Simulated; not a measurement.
# Ca2Re2O6, a composed functional: a self-consistent calculation at fixed positions

Program: an electronic-structure code (development build), plane waves with its own PAW datasets. The cell is a known structure type with other elements put in, at an estimated volume. It was generated, and needn't be a real material.

## Input

Lengths are in Å, energies in eV and positions fractional. Keys for the starting density, mixing and convergence are left out.

```yaml
crystal:
  lattice:
    - [5.57333135, 0.0, 0.0]
    - [-2.78666568, 4.82665713, 0.0]
    - [-2.78666568, 1.60888571, 4.61873587]
  atoms:
    - { symbol: Ca, position: [0.0, 0.0, 0.0] }
    - { symbol: Ca, position: [0.5, 0.5, 0.5] }
    - { symbol: Re, position: [0.2208, 0.7792, 0.6624] }
    - { symbol: Re, position: [0.7208, 0.2792, 0.1624] }
    - { symbol: O, position: [0.3977, 0.0657, 0.8551] }
    - { symbol: O, position: [0.9343, 0.4769, 0.8551] }
    - { symbol: O, position: [0.5231, 0.6023, 0.8551] }
    - { symbol: O, position: [0.4343, 0.1023, 0.3551] }
    - { symbol: O, position: [0.0231, 0.5657, 0.3551] }
    - { symbol: O, position: [0.8977, 0.9769, 0.3551] }
kpoints:
  mp_grid: { grid: [4, 4, 4], shift: [0.0, 0.0, 0.0] }
magnetization:
  spin_polarized: false
scf:
  occupations: { method: tetrahedron }
  lower_state_search: "off"
hamiltonian:
  pseudopotentials: { kind: paw }
  xc:
    exchange: { pbe: { weight: 1.0, kappa: 1.21, mu: 0.1258 } }
    correlation: pbe
basis:
  ecutwfc: 420
```

## Result

- Free energy: -28407.5414 eV per cell, -2840.7541 eV per atom (its zero depends on the PAW datasets)
- Valence electrons: 86
- k-points at the start of the run: 13
- Spin: not polarised

Electrons near each atom are the smooth valence density's integral over a sphere (radii in Å: Ca 1.40, Re 1.40, O 0.95). The spheres may overlap, only waves up to 11 Å⁻¹ are summed, and the values aren't ionic charges.

| Atom | Electrons |
|---|---|
| Ca 1 | 8.64 |
| Ca 2 | 8.64 |
| Re 3 | 14.18 |
| Re 4 | 14.18 |
| O 5 | 5.73 |
| O 6 | 5.73 |
| O 7 | 5.73 |
| O 8 | 5.73 |
| O 9 | 5.73 |
| O 10 | 5.73 |

Long-wave Fourier components of the smooth valence density, as its integral over the cell times exp(-iG·r), in electrons:

| h k l | d, Å | Re | Im |
|---|---|---|---|
| 0 1 1 | 3.960 | -11.3 | -14.2 |
| 1 -1 0 | 3.960 | -11.3 | -14.2 |
| 1 0 -1 | 3.960 | -11.3 | 14.2 |
| 0 1 -1 | 2.814 | 17.7 | -3.80 |
| 1 0 1 | 2.814 | 17.7 | 3.80 |
| 1 -1 -2 | 2.814 | 17.7 | -3.80 |
| 1 -2 -1 | 2.787 | 16.1 | 0.00 |
| 1 1 0 | 2.787 | 16.1 | 0.00 |
| 2 -1 -1 | 2.787 | 16.1 | 0.00 |
| 1 -2 0 | 2.386 | 8.63 | -6.68 |
| 1 1 1 | 2.386 | 8.63 | -6.68 |
| 1 1 -1 | 2.386 | -8.63 | -6.68 |
| 1 -2 -2 | 2.386 | -8.63 | -6.68 |
| 2 -1 0 | 2.386 | -8.63 | 6.68 |

This state isn't known to be the ground state.
